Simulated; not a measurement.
# Fe2Ti4O10, PBE +U: a self-consistent calculation at fixed positions

Program: an electronic-structure code (development build), plane waves with its own PAW datasets. The cell is a slab in vacuum. It was generated, and needn't be a real material.

## Input

Lengths are in Å, energies in eV and positions fractional. Keys for the starting density, mixing and convergence are left out.

```yaml
crystal:
  lattice:
    - [11.18105, 0.0, 0.0]
    - [2.199523, -7.322899, 0.0]
    - [0.0, 0.0, 19.17793965]
  atoms:
    - { symbol: Fe, position: [0.79078, 0.861091, 0.53141459], spin: 4.0 }
    - { symbol: Fe, position: [0.245347, 0.418665, 0.44321758], spin: -4.0 }
    - { symbol: Ti, position: [0.493934, 0.030664, 0.54940869], spin: 1.0 }
    - { symbol: Ti, position: [0.978901, 0.465899, 0.51100486], spin: -1.0 }
    - { symbol: Ti, position: [0.609754, 0.609662, 0.55678242], spin: 1.0 }
    - { symbol: Ti, position: [0.088094, 0.818929, 0.47470782], spin: -1.0 }
    - { symbol: O, position: [0.762719, 0.62477, 0.50718376] }
    - { symbol: O, position: [0.259251, 0.677249, 0.48455179] }
    - { symbol: O, position: [0.895829, 0.96802, 0.46559872] }
    - { symbol: O, position: [0.412236, 0.204453, 0.48658804] }
    - { symbol: O, position: [0.142319, 0.319039, 0.52513292] }
    - { symbol: O, position: [0.636904, 0.064559, 0.49520628] }
    - { symbol: O, position: [0.984537, 0.690317, 0.5514074] }
    - { symbol: O, position: [0.472866, 0.787826, 0.49013214] }
    - { symbol: O, position: [0.115703, 0.938266, 0.55161102] }
    - { symbol: O, position: [0.576934, 0.471873, 0.47569864] }
kpoints:
  mp_grid: { grid: [2, 3, 1], shift: [0.5, 0.5, 0.0] }
magnetization:
  spin_polarized: true
scf:
  occupations: { method: fermi_dirac, width: 0.0238 }
hamiltonian:
  pseudopotentials: { kind: paw }
  xc: pbe
  hubbard:
    projectors: all-electron-ortho-atomic
    sites:
      - { species: Fe, l: d, u_eff: 1.17 }
      - { species: Ti, l: d, u_eff: 5.9 }
efield:
  axis: 3
  dipole_correction: true
  amplitude: -0.188
basis:
  ecutwfc: 420
```

## Result

- Free energy: -24603.1052 eV per cell, -1537.6941 eV per atom (its zero depends on the PAW datasets)
- Energy extrapolated to zero smearing: -24603.1039 eV per cell
- Valence electrons: 140
- k-points at the start of the run: 3
- Spin: collinear
- Total spin moment of the cell: about 0.0 μB

Electrons near each atom are the smooth valence density's integral over a sphere (radii in Å: Fe 1.40, Ti 1.40, O 0.95). The spheres may overlap, only waves up to 11 Å⁻¹ are summed, and the values aren't ionic charges. The spin moments are the program's own, from other spheres that don't overlap.

| Atom | Electrons | Spin moment, μB |
|---|---|---|
| Fe 1 | 15.26 | 3.36 |
| Fe 2 | 14.77 | -3.42 |
| Ti 3 | 11.03 | 0.53 |
| Ti 4 | 11.04 | -0.63 |
| Ti 5 | 10.87 | 0.79 |
| Ti 6 | 11.24 | -0.12 |
| O 7 | 5.63 | 0.11 |
| O 8 | 5.49 | -0.12 |
| O 9 | 5.47 | 0.44 |
| O 10 | 5.51 | -0.44 |
| O 11 | 5.55 | -0.07 |
| O 12 | 5.47 | -0.05 |
| O 13 | 5.62 | 0.11 |
| O 14 | 5.41 | -0.32 |
| O 15 | 5.49 | 0.23 |
| O 16 | 5.32 | -0.86 |

Long-wave Fourier components of the smooth valence density, as its integral over the cell times exp(-iG·r), in electrons:

| h k l | d, Å | Re | Im |
|---|---|---|---|
| 0 0 1 | 19.178 | -135 | 5.39 |
| 1 0 0 | 10.708 | 3.97 | 0.57 |
| 0 0 2 | 9.589 | 120 | -9.70 |
| 1 0 1 | 9.350 | -13.2 | -2.33 |
| 1 0 -1 | 9.350 | 5.05 | 0.37 |
| 0 1 0 | 7.323 | -4.33 | 26.0 |
| 1 0 2 | 7.144 | 21.2 | 4.29 |
| 1 0 -2 | 7.144 | -12.6 | -0.05 |
| 1 1 0 | 7.065 | -24.3 | 24.8 |
| 0 1 1 | 6.841 | -2.28 | -20.0 |
| 0 1 -1 | 6.841 | 10.1 | -30.3 |
| 1 1 1 | 6.630 | 29.9 | -29.3 |
| 1 1 -1 | 6.630 | 16.9 | -18.4 |
| 0 0 3 | 6.393 | -99.0 | 12.3 |

This state isn't known to be the ground state.
